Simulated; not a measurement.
# DyC, PBE: a self-consistent calculation at fixed positions

Program: an electronic-structure code (development build), plane waves with its own PAW datasets. The cell is a known structure type with other elements put in, then strained and with its atoms displaced. It was generated, and needn't be a real material.

## Input

Lengths are in Å, energies in eV and positions fractional. Keys for the starting density, mixing and convergence are left out.

```yaml
crystal:
  lattice:
    - [0.11422, 2.538651, 2.576992]
    - [2.477065, 0.12494, 2.566271]
    - [2.482573, 2.533438, 0.119432]
  atoms:
    - { symbol: Dy, position: [0.94143, 0.973912, 0.034568] }
    - { symbol: C, position: [0.562145, 0.527084, 0.405798] }
kpoints:
  mp_grid: { grid: [6, 6, 6], shift: [0.5, 0.0, 0.0] }
magnetization:
  spin_polarized: false
scf:
  occupations: { method: fermi_dirac }
  lower_state_search: "off"
hamiltonian:
  pseudopotentials: { kind: paw }
  xc: pbe
basis:
  ecutwfc: 420
```

## Result

- Free energy: -10852.0574 eV per cell, -5426.0287 eV per atom (its zero depends on the PAW datasets)
- Energy extrapolated to zero smearing: -10851.7567 eV per cell
- Valence electrons: 24
- k-points at the start of the run: 108
- Spin: not polarised

Electrons near each atom are the smooth valence density's integral over a sphere (radii in Å: Dy 1.40, C 1.06). The spheres may overlap, only waves up to 11 Å⁻¹ are summed, and the values aren't ionic charges.

| Atom | Electrons |
|---|---|
| Dy 1 | 18.23 |
| C 2 | 3.71 |

Long-wave Fourier components of the smooth valence density, as its integral over the cell times exp(-iG·r), in electrons:

| h k l | d, Å | Re | Im |
|---|---|---|---|
| 1 1 1 | 2.988 | 9.57 | 3.85 |
| 1 0 0 | 2.808 | 9.16 | 5.23 |
| 0 0 1 | 2.805 | 9.90 | -3.88 |
| 0 1 0 | 2.795 | 9.64 | 2.36 |
| 1 1 0 | 2.508 | 11.0 | 4.43 |
| 1 0 1 | 2.469 | 12.5 | 1.99 |
| 0 1 1 | 2.419 | 12.2 | 0.21 |
| 2 1 1 | 1.806 | 6.56 | 4.39 |
| 1 2 1 | 1.779 | 7.26 | 3.24 |
| 1 1 2 | 1.770 | 7.82 | 1.16 |
| 0 1 -1 | 1.716 | 6.90 | 2.05 |
| 1 0 -1 | 1.705 | 6.05 | 3.16 |
| 1 -1 0 | 1.688 | 7.22 | 1.20 |
| 2 2 1 | 1.552 | 3.51 | 4.65 |

This state isn't known to be the ground state.
